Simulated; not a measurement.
# GaRu, PBE: a self-consistent calculation at fixed positions

Program: an electronic-structure code (development build), plane waves with its own PAW datasets. The cell matches entry 1523920 of the Crystallography Open Database, at 0.974 times its volume per atom.

## Input

Lengths are in Å, energies in eV and positions fractional. Keys for the starting density, mixing and convergence are left out.

```yaml
crystal:
  lattice:
    - [2.983323, 0.0, 0.0]
    - [0.0, 2.983323, 0.0]
    - [0.0, 0.0, 2.983323]
  atoms:
    - { symbol: Ga, position: [0.0, 0.0, 0.0] }
    - { symbol: Ru, position: [0.5, 0.5, 0.5] }
kpoints:
  mp_grid: { grid: [6, 6, 6], shift: [0.0, 0.0, 0.0] }
magnetization:
  spin_polarized: false
scf:
  occupations: { method: fermi_dirac }
  lower_state_search: "off"
hamiltonian:
  pseudopotentials: { kind: paw }
  xc: pbe
basis:
  ecutwfc: 420
```

## Result

- Free energy: -9662.2403 eV per cell, -4831.1201 eV per atom (its zero depends on the PAW datasets)
- Energy extrapolated to zero smearing: -9662.2141 eV per cell
- Valence electrons: 29
- k-points at the start of the run: 20
- Spin: not polarised

Electrons near each atom are the smooth valence density's integral over a sphere (radii in Å: Ga 1.40, Ru 1.40). The spheres may overlap, only waves up to 11 Å⁻¹ are summed, and the values aren't ionic charges.

| Atom | Electrons |
|---|---|
| Ga 1 | 12.63 |
| Ru 2 | 15.47 |

Long-wave Fourier components of the smooth valence density, as its integral over the cell times exp(-iG·r), in electrons:

| h k l | d, Å | Re | Im |
|---|---|---|---|
| 0 0 1 | 2.983 | -0.59 | 0.00 |
| 0 1 0 | 2.983 | -0.59 | 0.00 |
| 1 0 0 | 2.983 | -0.59 | 0.00 |
| 0 1 1 | 2.110 | 13.5 | 0.00 |
| 0 1 -1 | 2.110 | 13.5 | 0.00 |
| 1 0 1 | 2.110 | 13.5 | 0.00 |
| 1 0 -1 | 2.110 | 13.5 | 0.00 |
| 1 1 0 | 2.110 | 13.5 | 0.00 |
| 1 -1 0 | 2.110 | 13.5 | 0.00 |
| 1 1 1 | 1.722 | 1.76 | 0.00 |
| 1 1 -1 | 1.722 | 1.76 | 0.00 |
| 1 -1 1 | 1.722 | 1.76 | 0.00 |
| 1 -1 -1 | 1.722 | 1.76 | 0.00 |
| 0 0 2 | 1.492 | 8.38 | 0.00 |

This state isn't known to be the ground state.
